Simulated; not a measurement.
# Ni4Si, a composed functional: a self-consistent calculation at fixed positions

Program: an electronic-structure code (development build), plane waves with its own PAW datasets. The system is an isolated atom, molecule or cluster in a periodic box.

## Input

Lengths are in Å, energies in eV and positions fractional. Keys for the starting density, mixing and convergence are left out.

```yaml
crystal:
  lattice:
    - [10.9445, 0.0, 0.0]
    - [0.0, 10.9445, 0.0]
    - [0.0, 0.0, 10.9445]
  atoms:
    - { symbol: Ni, position: [0.5, 0.339752361, 0.397691359] }
    - { symbol: Ni, position: [0.339752361, 0.5, 0.397691359] }
    - { symbol: Ni, position: [0.5, 0.660247639, 0.397691359] }
    - { symbol: Ni, position: [0.660247639, 0.5, 0.397691359] }
    - { symbol: Si, position: [0.5, 0.5, 0.5] }
kpoints:
  mp_grid: { grid: [1, 1, 1], shift: [0.0, 0.0, 0.0] }
magnetization:
  spin_polarized: false
scf:
  occupations: { method: fermi_dirac }
  lower_state_search: "off"
hamiltonian:
  pseudopotentials: { kind: paw }
  xc: { exchange: slater, correlation: vwn5 }
basis:
  ecutwfc: 420
```

## Result

- Free energy: -23690.2890 eV per cell, -4738.0578 eV per atom (its zero depends on the PAW datasets)
- Energy extrapolated to zero smearing: -23689.9489 eV per cell
- Valence electrons: 76
- k-points at the start of the run: 1
- Spin: not polarised

Electrons near each atom are the smooth valence density's integral over a sphere (radii in Å: Ni 1.38, Si 1.40). The spheres may overlap, only waves up to 11 Å⁻¹ are summed, and the values aren't ionic charges.

| Atom | Electrons |
|---|---|
| Ni 1 | 17.43 |
| Ni 2 | 17.43 |
| Ni 3 | 17.43 |
| Ni 4 | 17.43 |
| Si 5 | 4.24 |

Long-wave Fourier components of the smooth valence density, as its integral over the cell times exp(-iG·r), in electrons:

| h k l | d, Å | Re | Im |
|---|---|---|---|
| 0 0 1 | 10.944 | -59.8 | -42.0 |
| 0 1 0 | 10.944 | -57.6 | 0.00 |
| 1 0 0 | 10.944 | -57.6 | 0.00 |
| 0 1 1 | 7.739 | 45.5 | 31.5 |
| 0 1 -1 | 7.739 | 45.5 | -31.5 |
| 1 0 1 | 7.739 | 45.5 | 31.5 |
| 1 0 -1 | 7.739 | 45.5 | -31.5 |
| 1 1 0 | 7.739 | 40.2 | 0.00 |
| 1 -1 0 | 7.739 | 40.2 | 0.00 |
| 1 1 1 | 6.319 | -31.8 | -21.6 |
| 1 1 -1 | 6.319 | -31.8 | 21.6 |
| 1 -1 1 | 6.319 | -31.8 | -21.6 |
| 1 -1 -1 | 6.319 | -31.8 | 21.6 |
| 0 0 2 | 5.472 | 21.3 | 62.6 |

This state isn't known to be the ground state.
